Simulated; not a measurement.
# Pr2Ag2Sn2, r2SCAN: a self-consistent calculation at fixed positions

Program: an electronic-structure code (development build), plane waves with its own PAW datasets. The cell is a known structure type with other elements put in, at an estimated volume. It was generated, and needn't be a real material.

## Input

Lengths are in Å, energies in eV and positions fractional. Keys for the starting density, mixing and convergence are left out.

```yaml
crystal:
  lattice:
    - [2.412403, 4.178403, 0.0]
    - [-2.412403, 4.178403, 0.0]
    - [0.0, 0.0, 7.556314]
  atoms:
    - { symbol: Pr, position: [0.0, 0.0, 0.0] }
    - { symbol: Pr, position: [0.0, 0.0, 0.5] }
    - { symbol: Ag, position: [0.3333, 0.3334, 0.6907] }
    - { symbol: Ag, position: [0.6666, 0.6667, 0.1907] }
    - { symbol: Sn, position: [0.3333, 0.3334, 0.2802] }
    - { symbol: Sn, position: [0.6666, 0.6667, 0.7802] }
kpoints:
  mp_grid: { grid: [4, 4, 3], shift: [0.0, 0.0, 0.0] }
magnetization:
  spin_polarized: false
scf:
  occupations: { method: fermi_dirac }
  lower_state_search: standard
hamiltonian:
  pseudopotentials: { kind: paw }
  xc: r2scan
basis:
  ecutwfc: 500
```

## Result

- Free energy: -41183.4969 eV per cell, -6863.9161 eV per atom (its zero depends on the PAW datasets)
- Energy extrapolated to zero smearing: -41183.1293 eV per cell
- Valence electrons: 92
- k-points at the start of the run: 17
- Spin: not polarised

Electrons near each atom are the smooth valence density's integral over a sphere (radii in Å: Pr 1.40, Ag 1.40, Sn 1.40). The spheres may overlap, only waves up to 11 Å⁻¹ are summed, and the values aren't ionic charges.

| Atom | Electrons |
|---|---|
| Pr 1 | 10.38 |
| Pr 2 | 10.38 |
| Ag 3 | 18.15 |
| Ag 4 | 18.15 |
| Sn 5 | 12.38 |
| Sn 6 | 12.38 |

Long-wave Fourier components of the smooth valence density, as its integral over the cell times exp(-iG·r), in electrons:

| h k l | d, Å | Re | Im |
|---|---|---|---|
| 0 1 0 | 4.178 | -9.54 | 0.01 |
| 1 0 0 | 4.178 | -9.54 | -0.01 |
| 1 1 0 | 4.178 | -9.53 | 0.00 |
| 0 0 2 | 3.778 | -24.8 | -12.5 |
| 0 1 1 | 3.657 | 6.85 | 12.2 |
| 0 1 -1 | 3.657 | -6.84 | 12.2 |
| 1 0 1 | 3.657 | 6.84 | 12.2 |
| 1 0 -1 | 3.657 | -6.85 | 12.2 |
| 1 1 1 | 3.657 | -6.84 | -12.2 |
| 1 1 -1 | 3.657 | 6.84 | -12.2 |
| 0 1 2 | 2.802 | 25.9 | 5.25 |
| 0 1 -2 | 2.802 | 25.9 | -5.26 |
| 1 0 2 | 2.802 | 25.9 | 5.26 |
| 1 0 -2 | 2.802 | 25.9 | -5.25 |

This state isn't known to be the ground state.
